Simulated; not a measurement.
# NiF4, r2SCAN: a self-consistent calculation at fixed positions

Program: an electronic-structure code (development build), plane waves with its own PAW datasets. The cell is a known structure type with other elements put in, at an estimated volume. It was generated, and needn't be a real material.

## Input

Lengths are in Å, energies in eV and positions fractional. Keys for the starting density, mixing and convergence are left out.

```yaml
crystal:
  lattice:
    - [0.0, 3.90394942, 0.0]
    - [3.90394942, 0.0, 0.0]
    - [1.95197471, 1.95197471, -3.88480018]
  atoms:
    - { symbol: Ni, position: [0.0, 0.0, 0.0] }
    - { symbol: F, position: [0.5, 0.0, 0.0] }
    - { symbol: F, position: [0.0, 0.5, 0.0] }
    - { symbol: F, position: [0.2277, 0.2277, 0.5446] }
    - { symbol: F, position: [0.7723, 0.7723, 0.4554] }
kpoints:
  mp_grid: { grid: [5, 5, 5], shift: [0.0, 0.0, 0.5] }
magnetization:
  spin_polarized: false
scf:
  occupations: { method: gaussian, width: 0.0366 }
  lower_state_search: "off"
hamiltonian:
  pseudopotentials: { kind: paw }
  xc: r2scan
basis:
  ecutwfc: 500
```

## Result

- Free energy: -9079.4945 eV per cell, -1815.8989 eV per atom (its zero depends on the PAW datasets)
- Energy extrapolated to zero smearing: -9079.4925 eV per cell
- Valence electrons: 46
- k-points at the start of the run: 18
- Spin: not polarised

Electrons near each atom are the smooth valence density's integral over a sphere (radii in Å: Ni 1.38, F 0.96). The spheres may overlap, only waves up to 11 Å⁻¹ are summed, and the values aren't ionic charges.

| Atom | Electrons |
|---|---|
| Ni 1 | 18.42 |
| F 2 | 6.65 |
| F 3 | 6.65 |
| F 4 | 6.59 |
| F 5 | 6.59 |

Long-wave Fourier components of the smooth valence density, as its integral over the cell times exp(-iG·r), in electrons:

| h k l | d, Å | Re | Im |
|---|---|---|---|
| 0 0 1 | 3.885 | 15.0 | 0.00 |
| 0 1 0 | 3.488 | 15.6 | 0.00 |
| 0 1 1 | 3.488 | 15.6 | 0.00 |
| 1 0 0 | 3.488 | 15.6 | 0.00 |
| 1 0 1 | 3.488 | 15.6 | 0.00 |
| 1 1 1 | 2.760 | 12.6 | 0.00 |
| 1 -1 0 | 2.760 | 12.6 | 0.00 |
| 1 1 0 | 2.250 | -6.02 | 0.00 |
| 1 1 2 | 2.250 | -6.02 | 0.00 |
| 1 -1 1 | 2.250 | -6.02 | 0.00 |
| 1 -1 -1 | 2.250 | -6.02 | 0.00 |
| 0 1 2 | 2.158 | 7.43 | 0.00 |
| 0 1 -1 | 2.158 | 7.43 | 0.00 |
| 1 0 2 | 2.158 | 7.43 | 0.00 |

This state isn't known to be the ground state.
